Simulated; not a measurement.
# Cs6B2P4, PBE: a self-consistent calculation at fixed positions

Program: an electronic-structure code (development build), plane waves with its own PAW datasets. The cell is a slab in vacuum. It was generated, and needn't be a real material.

## Input

Lengths are in Å, energies in eV and positions fractional. Keys for the starting density, mixing and convergence are left out.

```yaml
crystal:
  lattice:
    - [7.113866, 0.0, 0.0]
    - [2.460823, 9.817617, 0.0]
    - [0.0, 0.0, 17.863935]
  atoms:
    - { symbol: Cs, position: [0.620339, 0.892163, 0.320992] }
    - { symbol: Cs, position: [0.328463, 0.274511, 0.057596] }
    - { symbol: Cs, position: [0.229155, 0.628483, 0.252396] }
    - { symbol: Cs, position: [0.832742, 0.022975, 0.09627] }
    - { symbol: Cs, position: [0.737077, 0.53506, 0.131156] }
    - { symbol: Cs, position: [0.11898, 0.148266, 0.290803] }
    - { symbol: B, position: [0.280656, 0.778068, 0.082926] }
    - { symbol: B, position: [0.67923, 0.384073, 0.303109] }
    - { symbol: P, position: [0.160715, 0.661248, 0.035273] }
    - { symbol: P, position: [0.393767, 0.907903, 0.129699] }
    - { symbol: P, position: [0.804522, 0.504144, 0.349635] }
    - { symbol: P, position: [0.563844, 0.264004, 0.257336] }
kpoints:
  mp_grid: { grid: [3, 2, 1], shift: [0.5, 0.5, 0.0] }
magnetization:
  spin_polarized: false
scf:
  occupations: { method: fermi_dirac }
  lower_state_search: "off"
hamiltonian:
  pseudopotentials: { kind: paw }
  xc: pbe
basis:
  ecutwfc: 420
```

## Result

- Free energy: -37361.0466 eV per cell, -3113.4205 eV per atom (its zero depends on the PAW datasets)
- Energy extrapolated to zero smearing: -37361.0188 eV per cell
- Valence electrons: 80
- k-points at the start of the run: 3
- Spin: not polarised

Electrons near each atom are the smooth valence density's integral over a sphere (radii in Å: Cs 1.40, B 1.15, P 1.39). The spheres may overlap, only waves up to 11 Å⁻¹ are summed, and the values aren't ionic charges.

| Atom | Electrons |
|---|---|
| Cs 1 | 6.67 |
| Cs 2 | 6.67 |
| Cs 3 | 6.68 |
| Cs 4 | 6.68 |
| Cs 5 | 6.68 |
| Cs 6 | 6.68 |
| B 7 | 2.81 |
| B 8 | 2.86 |
| P 9 | 4.50 |
| P 10 | 4.48 |
| P 11 | 4.45 |
| P 12 | 4.56 |

Long-wave Fourier components of the smooth valence density, as the integral over the cell of the density times exp(-iG·r), in electrons:

| h k l | d, Å | Re | Im |
|---|---|---|---|
| 0 0 1 | 17.864 | 21.7 | -57.0 |
| 0 1 0 | 9.818 | -1.41 | 0.27 |
| 0 0 2 | 8.932 | -14.5 | -12.6 |
| 0 1 1 | 8.604 | 0.29 | 2.62 |
| 0 1 -1 | 8.604 | 1.38 | 0.99 |
| 1 0 0 | 6.900 | -4.96 | -0.83 |
| 0 1 2 | 6.607 | 3.81 | 0.32 |
| 0 1 -2 | 6.607 | -1.79 | 3.52 |
| 1 0 1 | 6.437 | 1.80 | -3.28 |
| 1 0 -1 | 6.437 | -3.00 | -12.4 |
| 1 1 0 | 6.428 | 0.28 | -0.56 |
| 1 1 1 | 6.049 | -0.38 | 6.74 |
| 1 1 -1 | 6.049 | 7.72 | 8.25 |
| 0 0 3 | 5.955 | 13.9 | -6.77 |

This state isn't known to be the ground state.
